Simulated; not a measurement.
# BaC6F4K2Cu, r2SCAN: a self-consistent calculation at fixed positions

Program: an electronic-structure code (development build), plane waves with its own PAW datasets. The cell is a stack of two films. It was generated, and needn't be a real material.

## Input

Lengths are in Å, energies in eV and positions fractional. Keys for the starting density, mixing and convergence are left out.

```yaml
crystal:
  lattice:
    - [4.063369, 0.015246, 0.129879]
    - [0.015246, 4.136841, 0.074659]
    - [0.339772, 0.195311, 11.118451]
  atoms:
    - { symbol: Ba, position: [0.976712, 0.438597, 0.258166] }
    - { symbol: C, position: [0.471623, 0.603745, 0.060558] }
    - { symbol: C, position: [0.465874, 0.228881, 0.065798] }
    - { symbol: C, position: [0.52408, 0.923161, 0.349862] }
    - { symbol: C, position: [0.465629, 0.896022, 0.18429] }
    - { symbol: C, position: [0.197337, 0.911541, 0.066813] }
    - { symbol: C, position: [0.78164, 0.908206, 0.059786] }
    - { symbol: F, position: [0.375722, 0.28097, 0.686779] }
    - { symbol: F, position: [0.888715, 0.770502, 0.690034] }
    - { symbol: K, position: [0.883903, 0.244326, 0.837884] }
    - { symbol: K, position: [0.88212, 0.274793, 0.539638] }
    - { symbol: Cu, position: [0.392205, 0.775165, 0.687905] }
    - { symbol: F, position: [0.398208, 0.753749, 0.52445] }
    - { symbol: F, position: [0.378876, 0.772526, 0.861683] }
kpoints:
  mp_grid: { grid: [5, 4, 2], shift: [0.0, 0.5, 0.5] }
magnetization:
  spin_polarized: false
scf:
  occupations: { method: fermi_dirac, width: 0.1192 }
  lower_state_search: "off"
hamiltonian:
  pseudopotentials: { kind: paw }
  xc: r2scan
basis:
  ecutwfc: 500
```

## Result

- Free energy: -20419.4867 eV per cell, -1458.5348 eV per atom (its zero depends on the PAW datasets)
- Energy extrapolated to zero smearing: -20419.3681 eV per cell
- Valence electrons: 99
- k-points at the start of the run: 20
- Spin: not polarised

Electrons near each atom are the smooth valence density's integral over a sphere (radii in Å: Ba 1.40, C 1.06, F 0.96, K 1.40, Cu 1.40). The spheres may overlap, only waves up to 11 Å⁻¹ are summed, and the values aren't ionic charges.

| Atom | Electrons |
|---|---|
| Ba 1 | 7.44 |
| C 2 | 3.88 |
| C 3 | 3.86 |
| C 4 | 3.28 |
| C 5 | 3.76 |
| C 6 | 3.86 |
| C 7 | 3.69 |
| F 8 | 6.76 |
| F 9 | 6.76 |
| K 10 | 7.89 |
| K 11 | 7.88 |
| Cu 12 | 19.12 |
| F 13 | 6.73 |
| F 14 | 6.72 |

Long-wave Fourier components of the smooth valence density, as its integral over the cell times exp(-iG·r), in electrons:

| h k l | d, Å | Re | Im |
|---|---|---|---|
| 0 0 1 | 11.097 | -5.54 | 24.0 |
| 0 0 2 | 5.548 | -14.4 | -21.6 |
| 0 1 0 | 4.135 | 5.49 | 18.9 |
| 1 0 0 | 4.058 | -17.1 | -10.4 |
| 0 1 1 | 3.920 | -9.12 | -1.61 |
| 1 0 1 | 3.890 | 10.1 | -7.16 |
| 0 1 -1 | 3.831 | 14.8 | -5.42 |
| 1 0 -1 | 3.736 | -7.45 | 10.3 |
| 0 0 3 | 3.699 | 9.43 | -5.56 |
| 1 0 2 | 3.377 | -5.46 | 14.6 |
| 0 1 2 | 3.373 | 11.2 | -8.65 |
| 0 1 -2 | 3.261 | -8.84 | -5.72 |
| 1 0 -2 | 3.182 | 9.16 | -4.16 |
| 1 1 0 | 2.904 | 9.34 | -21.8 |

This state isn't known to be the ground state.
